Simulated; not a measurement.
# Rh4As12, a composed functional: a self-consistent calculation at fixed positions

Program: an electronic-structure code (development build), plane waves with its own PAW datasets. The cell is strained, with displaced atoms. It was generated, and needn't be a real material.

## Input

Lengths are in Å, energies in eV and positions fractional. Keys for the starting density, mixing and convergence are left out.

```yaml
crystal:
  lattice:
    - [-4.199169, 3.930103, 3.924999]
    - [4.153791, -4.034338, 3.983856]
    - [4.286017, 4.121185, -4.029234]
  atoms:
    - { symbol: Rh, position: [0.488388, 0.499136, 0.459023] }
    - { symbol: Rh, position: [0.983997, 0.967833, 0.502959] }
    - { symbol: Rh, position: [0.51158, 0.008521, 0.006885] }
    - { symbol: Rh, position: [0.991102, 0.47928, 0.972196] }
    - { symbol: As, position: [0.502322, 0.127006, 0.336403] }
    - { symbol: As, position: [0.792544, 0.128004, 0.65306] }
    - { symbol: As, position: [0.505918, 0.835095, 0.649799] }
    - { symbol: As, position: [0.233079, 0.85607, 0.338845] }
    - { symbol: As, position: [0.359714, 0.490474, 0.14459] }
    - { symbol: As, position: [0.641481, 0.814159, 0.145954] }
    - { symbol: As, position: [0.631024, 0.501405, 0.863798] }
    - { symbol: As, position: [0.357845, 0.237086, 0.87789] }
    - { symbol: As, position: [0.126272, 0.337332, 0.489333] }
    - { symbol: As, position: [0.11159, 0.628124, 0.779699] }
    - { symbol: As, position: [0.83416, 0.654447, 0.529789] }
    - { symbol: As, position: [0.834142, 0.352814, 0.190128] }
kpoints:
  mp_grid: { grid: [3, 3, 3], shift: [0.0, 0.0, 0.0] }
magnetization:
  spin_polarized: false
scf:
  occupations: { method: tetrahedron }
  lower_state_search: "off"
hamiltonian:
  pseudopotentials: { kind: paw }
  xc: { exchange: r2scan, correlation: pbesol }
basis:
  ecutwfc: 500
```

## Result

- Free energy: -84134.2682 eV per cell, -5258.3918 eV per atom (its zero depends on the PAW datasets)
- Valence electrons: 248
- k-points at the start of the run: 14
- Spin: not polarised

Electrons near each atom are the smooth valence density's integral over a sphere (radii in Å: Rh 1.40, As 1.40). The spheres may overlap, only waves up to 11 Å⁻¹ are summed, and the values aren't ionic charges.

| Atom | Electrons |
|---|---|
| Rh 1 | 17.38 |
| Rh 2 | 16.89 |
| Rh 3 | 17.13 |
| Rh 4 | 17.03 |
| As 5 | 14.71 |
| As 6 | 14.65 |
| As 7 | 14.57 |
| As 8 | 14.51 |
| As 9 | 15.08 |
| As 10 | 14.69 |
| As 11 | 14.49 |
| As 12 | 14.78 |
| As 13 | 14.35 |
| As 14 | 14.73 |
| As 15 | 15.25 |
| As 16 | 14.61 |

Long-wave Fourier components of the smooth valence density, as the integral over the cell of the density times exp(-iG·r), in electrons:

| h k l | d, Å | Re | Im |
|---|---|---|---|
| 0 0 1 | 5.885 | -13.5 | -2.13 |
| 1 0 -1 | 5.801 | -16.3 | -14.2 |
| 1 -1 0 | 5.764 | -15.6 | 5.90 |
| 0 1 0 | 5.739 | -18.5 | -0.13 |
| 0 1 -1 | 5.715 | -17.1 | -5.09 |
| 1 0 0 | 5.568 | -22.5 | 6.88 |
| 1 -1 -1 | 4.219 | -30.5 | -4.54 |
| 1 -1 1 | 4.024 | -31.4 | -1.54 |
| 1 1 -1 | 3.953 | -24.9 | 7.05 |
| 1 0 -2 | 3.431 | -21.3 | 6.66 |
| 0 1 1 | 3.374 | -21.1 | -14.6 |
| 0 1 -2 | 3.359 | -21.8 | 6.52 |
| 1 -2 0 | 3.358 | -19.7 | 1.11 |
| 2 -1 -1 | 3.352 | -22.8 | -1.70 |

This state isn't known to be the ground state.
